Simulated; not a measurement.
# Sr2Te8, HSE06: a self-consistent calculation at fixed positions

Program: an electronic-structure code (development build), plane waves with its own PAW datasets. The cell is a crystal's, with a point defect. It was generated, and needn't be a real material.

## Input

Lengths are in Å, energies in eV and positions fractional. Keys for the starting density, mixing and convergence are left out.

```yaml
crystal:
  lattice:
    - [6.828607, 0.004887, 0.030831]
    - [0.004887, 6.774768, -0.030287]
    - [0.032225, -0.031655, 7.195174]
  atoms:
    - { symbol: Sr, position: [0.989047, 0.018536, 0.22931] }
    - { symbol: Te, position: [0.999888, 0.00929, 0.738189] }
    - { symbol: Te, position: [0.143109, 0.326067, 0.990822] }
    - { symbol: Te, position: [0.653795, 0.141543, 0.006796] }
    - { symbol: Te, position: [0.858011, 0.665302, 0.999848] }
    - { symbol: Te, position: [0.335811, 0.844293, 0.998903] }
    - { symbol: Te, position: [0.853664, 0.337662, 0.507199] }
    - { symbol: Te, position: [0.342713, 0.142563, 0.503624] }
    - { symbol: Sr, position: [0.147271, 0.681607, 0.502689] }
    - { symbol: Te, position: [0.668653, 0.86147, 0.490272] }
kpoints:
  mp_grid: { grid: [2, 2, 2], shift: [0, 0, 0] }
magnetization:
  spin_polarized: false
scf:
  occupations: { method: fermi_dirac, width: 0.0643 }
hamiltonian:
  pseudopotentials: { kind: paw }
  xc: hse06
basis:
  ecutwfc: 420
```

## Result

The hybrid ran on the mesh above. Its free energy and density were then corrected to a 3×3×3 mesh, by adding the change that a PBE run showed between the two meshes.

- Free energy: -62969.7153 eV per cell, -6296.9715 eV per atom (its zero depends on the PAW datasets)
- Valence electrons: 148
- k-points at the start of the run: 8
- Spin: not polarised

Electrons near each atom are the smooth valence density's integral over a sphere (radii in Å: Sr 1.40, Te 1.40). The spheres may overlap, only waves up to 11 Å⁻¹ are summed, and the values aren't ionic charges.

| Atom | Electrons |
|---|---|
| Sr 1 | 8.31 |
| Te 2 | 14.00 |
| Te 3 | 14.05 |
| Te 4 | 14.02 |
| Te 5 | 14.01 |
| Te 6 | 14.02 |
| Te 7 | 14.12 |
| Te 8 | 14.04 |
| Sr 9 | 8.03 |
| Te 10 | 14.08 |

Long-wave Fourier components of the smooth valence density, as its integral over the cell times exp(-iG·r), in electrons:

| h k l | d, Å | Re | Im |
|---|---|---|---|
| 0 0 1 | 7.195 | 6.07 | 6.43 |
| 1 0 0 | 6.828 | 23.5 | 5.47 |
| 0 1 0 | 6.775 | 32.5 | -6.40 |
| 1 0 1 | 4.975 | 5.54 | 1.26 |
| 0 1 -1 | 4.954 | -5.05 | 1.05 |
| 1 0 -1 | 4.931 | 1.26 | -12.5 |
| 0 1 1 | 4.910 | -2.62 | 9.32 |
| 1 1 0 | 4.813 | -13.7 | -5.72 |
| 1 -1 0 | 4.806 | -7.11 | 1.59 |
| 1 -1 1 | 4.020 | -3.51 | 5.65 |
| 1 1 1 | 4.000 | 2.84 | 9.76 |
| 1 1 -1 | 4.000 | -0.23 | -0.55 |
| 1 -1 -1 | 3.973 | -5.33 | -4.81 |
| 0 0 2 | 3.597 | 64.4 | -2.95 |

This state isn't known to be the ground state.
